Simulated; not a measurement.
# CdPtC6N6, a composed functional: a self-consistent calculation at fixed positions

Program: an electronic-structure code (development build), plane waves with its own PAW datasets. The cell is strained, with displaced atoms. It was generated, and needn't be a real material.

## Input

Lengths are in Å, energies in eV and positions fractional. Keys for the starting density, mixing and convergence are left out.

```yaml
crystal:
  lattice:
    - [0.04234957, 5.40117191, 5.35181475]
    - [5.40937835, 0.03977172, 5.3543926]
    - [5.41238847, 5.40675988, 0.0367616]
  atoms:
    - { symbol: Cd, position: [0.49926578, 0.49638185, 0.50211927] }
    - { symbol: Pt, position: [0.9968237, 0.00589357, 0.99627029] }
    - { symbol: C, position: [0.18672817, 0.19106706, 0.80902697] }
    - { symbol: C, position: [0.81855955, 0.80774565, 0.1894901] }
    - { symbol: C, position: [0.81287248, 0.18034319, 0.18608931] }
    - { symbol: C, position: [0.19085647, 0.80973474, 0.81415134] }
    - { symbol: C, position: [0.18505044, 0.81521446, 0.18075252] }
    - { symbol: C, position: [0.82114251, 0.18096388, 0.82310978] }
    - { symbol: "N", position: [0.28812942, 0.28128864, 0.70767903] }
    - { symbol: "N", position: [0.70729859, 0.71386969, 0.28903082] }
    - { symbol: "N", position: [0.70553445, 0.28828361, 0.2876265] }
    - { symbol: "N", position: [0.28155488, 0.71255159, 0.71156459] }
    - { symbol: "N", position: [0.28730864, 0.71342331, 0.28753743] }
    - { symbol: "N", position: [0.71518403, 0.28320281, 0.71744198] }
kpoints:
  mp_grid: { grid: [3, 3, 3], shift: [0.5, 0.5, 0.5] }
magnetization:
  spin_polarized: false
scf:
  occupations: { method: fermi_dirac }
  lower_state_search: "off"
hamiltonian:
  pseudopotentials: { kind: paw }
  xc: { exchange: { rpw86: 0.82, slater: 0.18 }, correlation: pbe }
basis:
  ecutwfc: 420
```

## Result

- Free energy: -24589.8362 eV per cell, -1756.4169 eV per atom (its zero depends on the PAW datasets)
- Energy extrapolated to zero smearing: -24589.8362 eV per cell
- Valence electrons: 92
- k-points at the start of the run: 14
- Spin: not polarised

Electrons near each atom are the smooth valence density's integral over a sphere (radii in Å: Cd 1.40, Pt 1.40, C 1.06, N 1.02). The spheres may overlap, only waves up to 11 Å⁻¹ are summed, and the values aren't ionic charges.

| Atom | Electrons |
|---|---|
| Cd 1 | 18.74 |
| Pt 2 | 18.00 |
| C 3 | 5.28 |
| C 4 | 4.95 |
| C 5 | 4.85 |
| C 6 | 5.00 |
| C 7 | 4.83 |
| C 8 | 4.91 |
| N 9 | 5.69 |
| N 10 | 5.48 |
| N 11 | 5.39 |
| N 12 | 5.52 |
| N 13 | 5.40 |
| N 14 | 5.36 |

Long-wave Fourier components of the smooth valence density, as its integral over the cell times exp(-iG·r), in electrons:

| h k l | d, Å | Re | Im |
|---|---|---|---|
| 1 1 1 | 6.246 | 0.17 | -0.32 |
| 0 0 1 | 6.189 | -0.57 | 0.59 |
| 0 1 0 | 6.184 | -0.34 | -0.91 |
| 1 0 0 | 6.181 | -0.61 | -0.02 |
| 0 1 1 | 5.389 | 50.8 | 0.06 |
| 1 0 1 | 5.384 | 50.9 | 1.28 |
| 1 1 0 | 5.335 | 50.5 | 0.48 |
| 1 1 2 | 3.825 | 20.3 | 0.72 |
| 1 2 1 | 3.805 | 19.6 | -0.72 |
| 2 1 1 | 3.801 | 20.0 | 1.29 |
| 1 -1 0 | 3.793 | 19.8 | 0.44 |
| 1 0 -1 | 3.778 | 19.7 | 0.08 |
| 0 1 -1 | 3.777 | 19.6 | -0.40 |
| 1 2 2 | 3.263 | -1.19 | -0.61 |

This state isn't known to be the ground state.
